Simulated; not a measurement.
# Co4Br4, a composed functional: a self-consistent calculation at fixed positions

Program: an electronic-structure code (development build), plane waves with its own PAW datasets. The cell is a known structure type with other elements put in, at an estimated volume. It was generated, and needn't be a real material.

## Input

Lengths are in Å, energies in eV and positions fractional. Keys for the starting density, mixing and convergence are left out.

```yaml
crystal:
  lattice:
    - [6.90392, 0.0, 0.0]
    - [0.0, 6.167473, 0.0]
    - [0.0, 0.0, 3.836122]
  atoms:
    - { symbol: Co, position: [0.192, 0.01, 0.25] }
    - { symbol: Co, position: [0.808, 0.99, 0.75] }
    - { symbol: Co, position: [0.692, 0.49, 0.75] }
    - { symbol: Co, position: [0.308, 0.51, 0.25] }
    - { symbol: Br, position: [0.59, 0.185, 0.25] }
    - { symbol: Br, position: [0.41, 0.815, 0.75] }
    - { symbol: Br, position: [0.09, 0.315, 0.75] }
    - { symbol: Br, position: [0.91, 0.685, 0.25] }
kpoints:
  mp_grid: { grid: [2, 2, 3], shift: [0, 0, 0] }
magnetization:
  spin_polarized: false
scf:
  occupations: { method: fermi_dirac }
hamiltonian:
  pseudopotentials: { kind: paw }
  xc:
    exchange: pbe
    correlation: pbe
    exx: { coeff: 0.292, omega: 0.134 }
basis:
  ecutwfc: 420
```

## Result

The hybrid ran on the mesh above. Its free energy and density were then corrected to a 3×3×5 mesh, by adding the change that a PBE run showed between the two meshes.

- Free energy: -31630.3718 eV per cell, -3953.7965 eV per atom (its zero depends on the PAW datasets)
- Valence electrons: 96
- k-points at the start of the run: 8
- Spin: not polarised

Electrons near each atom are the smooth valence density's integral over a sphere (radii in Å: Co 1.39, Br 1.40). The spheres may overlap, only waves up to 11 Å⁻¹ are summed, and the values aren't ionic charges.

| Atom | Electrons |
|---|---|
| Co 1 | 16.04 |
| Co 2 | 16.04 |
| Co 3 | 16.04 |
| Co 4 | 16.04 |
| Br 5 | 6.12 |
| Br 6 | 6.12 |
| Br 7 | 6.12 |
| Br 8 | 6.12 |

Long-wave Fourier components of the smooth valence density, as its integral over the cell times exp(-iG·r), in electrons:

| h k l | d, Å | Re | Im |
|---|---|---|---|
| 1 1 0 | 4.599 | 14.5 | 0.00 |
| 1 -1 0 | 4.599 | 14.5 | 0.00 |
| 2 0 0 | 3.452 | -33.9 | 0.00 |
| 1 0 1 | 3.353 | -42.4 | 0.00 |
| 1 0 -1 | 3.353 | 42.4 | 0.00 |
| 0 2 0 | 3.084 | 42.6 | 0.00 |
| 2 1 0 | 3.012 | -11.2 | 0.00 |
| 2 -1 0 | 3.012 | 11.2 | 0.00 |
| 1 1 1 | 2.946 | 7.51 | 0.00 |
| 1 1 -1 | 2.946 | -7.51 | 0.00 |
| 1 -1 1 | 2.946 | -7.51 | 0.00 |
| 1 -1 -1 | 2.946 | 7.51 | 0.00 |
| 1 2 0 | 2.816 | -2.01 | 0.00 |
| 1 -2 0 | 2.816 | 2.01 | 0.00 |

This state isn't known to be the ground state.
